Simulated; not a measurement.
# Fe6Ti6O18, a composed functional: a self-consistent calculation at fixed positions

Program: an electronic-structure code (development build), plane waves with its own PAW datasets. The cell is a slab in vacuum. It was generated, and needn't be a real material.

## Input

Lengths are in Å, energies in eV and positions fractional. Keys for the starting density, mixing and convergence are left out.

```yaml
crystal:
  lattice:
    - [5.311439, 0.0, 0.0]
    - [2.682317, -4.973295, 0.0]
    - [0.0, 0.0, 28.60419924]
  atoms:
    - { symbol: Fe, position: [0.408002, 0.91799, 0.36103324], spin: 4.0 }
    - { symbol: Fe, position: [0.060657, 0.641968, 0.51074667], spin: 4.0 }
    - { symbol: Fe, position: [0.633063, 0.406503, 0.65230075], spin: 4.0 }
    - { symbol: Fe, position: [0.034376, 0.731553, 0.40994663], spin: 4.0 }
    - { symbol: Fe, position: [0.692872, 0.404864, 0.54690229], spin: 4.0 }
    - { symbol: Fe, position: [0.261742, 0.173907, 0.68767462], spin: 4.0 }
    - { symbol: Ti, position: [0.771276, 0.352637, 0.34043585], spin: 1.0 }
    - { symbol: Ti, position: [0.348797, 0.090089, 0.47808344], spin: 1.0 }
    - { symbol: Ti, position: [0.971857, 0.760636, 0.62239613], spin: 1.0 }
    - { symbol: Ti, position: [0.119724, 0.537276, 0.29715917], spin: 1.0 }
    - { symbol: Ti, position: [0.739033, 0.299965, 0.43728067], spin: 1.0 }
    - { symbol: Ti, position: [0.400398, 0.000673, 0.57719817], spin: 1.0 }
    - { symbol: O, position: [0.781775, 0.510017, 0.39481391] }
    - { symbol: O, position: [0.37824, 0.28348, 0.53465301] }
    - { symbol: O, position: [0.035248, 0.026971, 0.67212248] }
    - { symbol: O, position: [0.258909, 0.641879, 0.3565764] }
    - { symbol: O, position: [0.922226, 0.322914, 0.49252042] }
    - { symbol: O, position: [0.504387, 0.10479, 0.62634145] }
    - { symbol: O, position: [0.668722, 0.750086, 0.30432133] }
    - { symbol: O, position: [0.338361, 0.4025, 0.44873526] }
    - { symbol: O, position: [0.994205, 0.165001, 0.59411896] }
    - { symbol: O, position: [0.707384, 0.088748, 0.37713116] }
    - { symbol: O, position: [0.333292, 0.824461, 0.52104803] }
    - { symbol: O, position: [0.949786, 0.538902, 0.66144357] }
    - { symbol: O, position: [0.196628, 0.005602, 0.42010565] }
    - { symbol: O, position: [0.820336, 0.716755, 0.56491312] }
    - { symbol: O, position: [0.469084, 0.447385, 0.70284083] }
    - { symbol: O, position: [0.137409, 0.191492, 0.32128474] }
    - { symbol: O, position: [0.808048, 0.856519, 0.46781633] }
    - { symbol: O, position: [0.432994, 0.665871, 0.61540296] }
kpoints:
  mp_grid: { grid: [4, 4, 1], shift: [0.5, 0.0, 0.0] }
magnetization:
  spin_polarized: true
scf:
  occupations: { method: gaussian, width: 0.0929 }
hamiltonian:
  pseudopotentials: { kind: paw }
  xc:
    exchange: { pbe: { weight: 1.0, kappa: 0.642, mu: 0.1797 } }
    correlation: { pbe: { weight: 1.0, beta: 0.0466 } }
efield:
  axis: 3
  dipole_correction: true
basis:
  ecutwfc: 420
```

## Result

- Free energy: -51929.6498 eV per cell, -1730.9883 eV per atom (its zero depends on the PAW datasets)
- Energy extrapolated to zero smearing: -51929.6132 eV per cell
- Valence electrons: 276
- k-points at the start of the run: 8
- Spin: collinear

Electrons near each atom are the smooth valence density's integral over a sphere (radii in Å: Fe 1.40, Ti 1.40, O 0.95). The spheres may overlap, only waves up to 11 Å⁻¹ are summed, and the values aren't ionic charges. The spin moments are the program's own, from other spheres that don't overlap.

| Atom | Electrons | Spin moment, μB |
|---|---|---|
| Fe 1 | 15.75 | 3.23 |
| Fe 2 | 16.03 | 3.12 |
| Fe 3 | 16.87 | 2.35 |
| Fe 4 | 15.87 | 3.19 |
| Fe 5 | 15.52 | 3.24 |
| Fe 6 | 15.49 | 3.05 |
| Ti 7 | 11.94 | -0.24 |
| Ti 8 | 11.68 | 0.02 |
| Ti 9 | 11.66 | 0.07 |
| Ti 10 | 10.89 | -0.79 |
| Ti 11 | 11.87 | -0.05 |
| Ti 12 | 12.28 | 0.05 |
| O 13 | 5.81 | 0.04 |
| O 14 | 5.75 | 0.09 |
| O 15 | 5.59 | 0.27 |
| O 16 | 5.70 | 0.16 |
| O 17 | 5.77 | 0.12 |
| O 18 | 5.77 | 0.10 |
| O 19 | 5.54 | 0.10 |
| O 20 | 5.73 | 0.08 |
| O 21 | 5.62 | 0.15 |
| O 22 | 5.64 | 0.10 |
| O 23 | 5.69 | 0.09 |
| O 24 | 5.71 | 0.10 |
| O 25 | 5.70 | 0.13 |
| O 26 | 5.76 | 0.11 |
| O 27 | 5.60 | 0.29 |
| O 28 | 5.76 | 0.07 |
| O 29 | 5.73 | 0.17 |
| O 30 | 5.73 | 0.12 |

Long-wave Fourier components of the smooth valence density, as its integral over the cell times exp(-iG·r), in electrons:

| h k l | d, Å | Re | Im |
|---|---|---|---|
| 0 0 1 | 28.604 | -200 | 1.20 |
| 0 0 2 | 14.302 | 46.3 | -1.67 |
| 0 0 3 | 9.535 | 51.9 | -0.08 |
| 0 0 4 | 7.151 | -41.0 | 2.52 |
| 0 0 5 | 5.721 | -16.4 | -0.30 |
| 0 1 0 | 4.973 | -15.2 | -8.11 |
| 0 1 1 | 4.900 | 27.5 | 1.70 |
| 0 1 -1 | 4.900 | -11.7 | 1.95 |
| 0 0 6 | 4.767 | 38.1 | -8.47 |
| 0 1 2 | 4.697 | -12.5 | 13.8 |
| 0 1 -2 | 4.697 | 18.4 | 2.73 |
| 1 1 0 | 4.696 | -5.47 | -10.3 |
| 1 0 0 | 4.675 | 4.97 | -7.60 |
| 1 1 1 | 4.634 | 1.91 | 10.2 |

This state isn't known to be the ground state.
